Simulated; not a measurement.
# RuLuBa2O6, PBE: a self-consistent calculation at fixed positions

Program: an electronic-structure code (development build), plane waves with its own PAW datasets. The cell is a known structure type with other elements put in, at an estimated volume. It was generated, and needn't be a real material.

## Input

Lengths are in Å, energies in eV and positions fractional. Keys for the starting density, mixing and convergence are left out.

```yaml
crystal:
  lattice:
    - [0.0, 4.19856195, 4.19856195]
    - [4.19856195, 0.0, 4.19856195]
    - [4.19856195, 4.19856195, 0.0]
  atoms:
    - { symbol: Ru, position: [0.0, 0.0, 0.0], spin: 3.0 }
    - { symbol: Lu, position: [0.5, 0.5, 0.5] }
    - { symbol: Ba, position: [0.25, 0.25, 0.25] }
    - { symbol: Ba, position: [0.75, 0.75, 0.75] }
    - { symbol: O, position: [0.761994467, 0.238005533, 0.238005533] }
    - { symbol: O, position: [0.238005533, 0.761994467, 0.761994467] }
    - { symbol: O, position: [0.238005533, 0.761994467, 0.238005533] }
    - { symbol: O, position: [0.761994467, 0.238005533, 0.761994467] }
    - { symbol: O, position: [0.238005533, 0.238005533, 0.761994467] }
    - { symbol: O, position: [0.761994467, 0.761994467, 0.238005533] }
kpoints:
  mp_grid: { grid: [4, 4, 4], shift: [0.0, 0.0, 0.0] }
magnetization:
  spin_polarized: true
scf:
  occupations: { method: fermi_dirac }
hamiltonian:
  pseudopotentials: { kind: paw }
  xc: pbe
basis:
  ecutwfc: 420
```

## Result

- Free energy: -35924.4705 eV per cell, -3592.4470 eV per atom (its zero depends on the PAW datasets)
- Energy extrapolated to zero smearing: -35924.4468 eV per cell
- Valence electrons: 97
- k-points at the start of the run: 8
- Spin: collinear
- Total spin moment of the cell: about 2.8 μB

Electrons near each atom are the smooth valence density's integral over a sphere (radii in Å: Ru 1.40, Lu 1.40, Ba 1.40, O 0.95). The spheres may overlap, only waves up to 11 Å⁻¹ are summed, and the values aren't ionic charges. The spin moments are the program's own, from other spheres that don't overlap.

| Atom | Electrons | Spin moment, μB |
|---|---|---|
| Ru 1 | 15.54 | 1.45 |
| Lu 2 | 23.22 | 0.01 |
| Ba 3 | 7.37 | 0.01 |
| Ba 4 | 7.37 | 0.01 |
| O 5 | 5.66 | 0.12 |
| O 6 | 5.66 | 0.12 |
| O 7 | 5.66 | 0.12 |
| O 8 | 5.66 | 0.12 |
| O 9 | 5.66 | 0.12 |
| O 10 | 5.66 | 0.12 |

Long-wave Fourier components of the smooth valence density, as its integral over the cell times exp(-iG·r), in electrons:

| h k l | d, Å | Re | Im |
|---|---|---|---|
| 0 0 1 | 4.848 | -5.92 | 0.00 |
| 0 1 0 | 4.848 | -5.92 | 0.00 |
| 1 0 0 | 4.848 | -5.92 | 0.00 |
| 1 1 1 | 4.848 | -5.92 | 0.00 |
| 0 1 1 | 4.199 | 31.5 | 0.00 |
| 1 0 1 | 4.199 | 31.5 | 0.00 |
| 1 1 0 | 4.199 | 31.5 | 0.00 |
| 0 1 -1 | 2.969 | 24.3 | 0.00 |
| 1 0 -1 | 2.969 | 24.3 | 0.00 |
| 1 1 2 | 2.969 | 24.3 | 0.00 |
| 1 2 1 | 2.969 | 24.3 | 0.00 |
| 1 -1 0 | 2.969 | 24.3 | 0.00 |
| 2 1 1 | 2.969 | 24.3 | 0.00 |
| 0 1 2 | 2.532 | -8.10 | 0.00 |

This state isn't known to be the ground state.
